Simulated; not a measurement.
# PrNi, PBE: a self-consistent calculation at fixed positions

Program: an electronic-structure code (development build), plane waves with its own PAW datasets. The system is an isolated atom, molecule or cluster in a periodic box.

## Input

Lengths are in Å, energies in eV and positions fractional. Keys for the starting density, mixing and convergence are left out.

```yaml
crystal:
  lattice:
    - [11.096387, 0.0, 0.0]
    - [0.0, 13.57167, 0.0]
    - [0.0, 0.0, 13.031108]
  atoms:
    - { symbol: Pr, position: [0.755635, 0.655718, 0.302206] }
    - { symbol: Ni, position: [0.672533, 0.845151, 0.55374] }
kpoints:
  mp_grid: { grid: [1, 1, 1], shift: [0.0, 0.0, 0.0] }
magnetization:
  spin_polarized: false
scf:
  occupations: { method: fermi_dirac, width: 0.0127 }
  lower_state_search: "off"
hamiltonian:
  pseudopotentials: { kind: paw }
  xc: pbe
basis:
  ecutwfc: 420
```

## Result

- Free energy: -12764.6628 eV per cell, -6382.3314 eV per atom (its zero depends on the PAW datasets)
- Energy extrapolated to zero smearing: -12764.6130 eV per cell
- Valence electrons: 31
- k-points at the start of the run: 1
- Spin: not polarised

Electrons near each atom are the smooth valence density's integral over a sphere (radii in Å: Pr 1.40, Ni 1.38). The spheres may overlap, only waves up to 11 Å⁻¹ are summed, and the values aren't ionic charges.

| Atom | Electrons |
|---|---|
| Pr 1 | 10.28 |
| Ni 2 | 16.87 |

Long-wave Fourier components of the smooth valence density, as its integral over the cell times exp(-iG·r), in electrons:

| h k l | d, Å | Re | Im |
|---|---|---|---|
| 0 1 0 | 13.572 | 3.34 | 24.8 |
| 0 0 1 | 13.031 | -20.8 | -5.46 |
| 1 0 0 | 11.096 | -7.88 | 27.4 |
| 0 1 1 | 9.400 | -3.11 | -7.55 |
| 0 1 -1 | 9.400 | -11.4 | -26.0 |
| 1 1 0 | 8.591 | -26.8 | -3.97 |
| 1 -1 0 | 8.591 | 17.2 | 8.86 |
| 1 0 1 | 8.448 | 13.0 | -21.2 |
| 1 0 -1 | 8.448 | 2.12 | -15.1 |
| 1 1 1 | 7.172 | 13.1 | 2.94 |
| 1 1 -1 | 7.172 | 24.9 | -2.87 |
| 1 -1 1 | 7.172 | -21.2 | -17.7 |
| 1 -1 -1 | 7.172 | 0.46 | -6.81 |
| 0 2 0 | 6.786 | -10.2 | 6.18 |

This state isn't known to be the ground state.
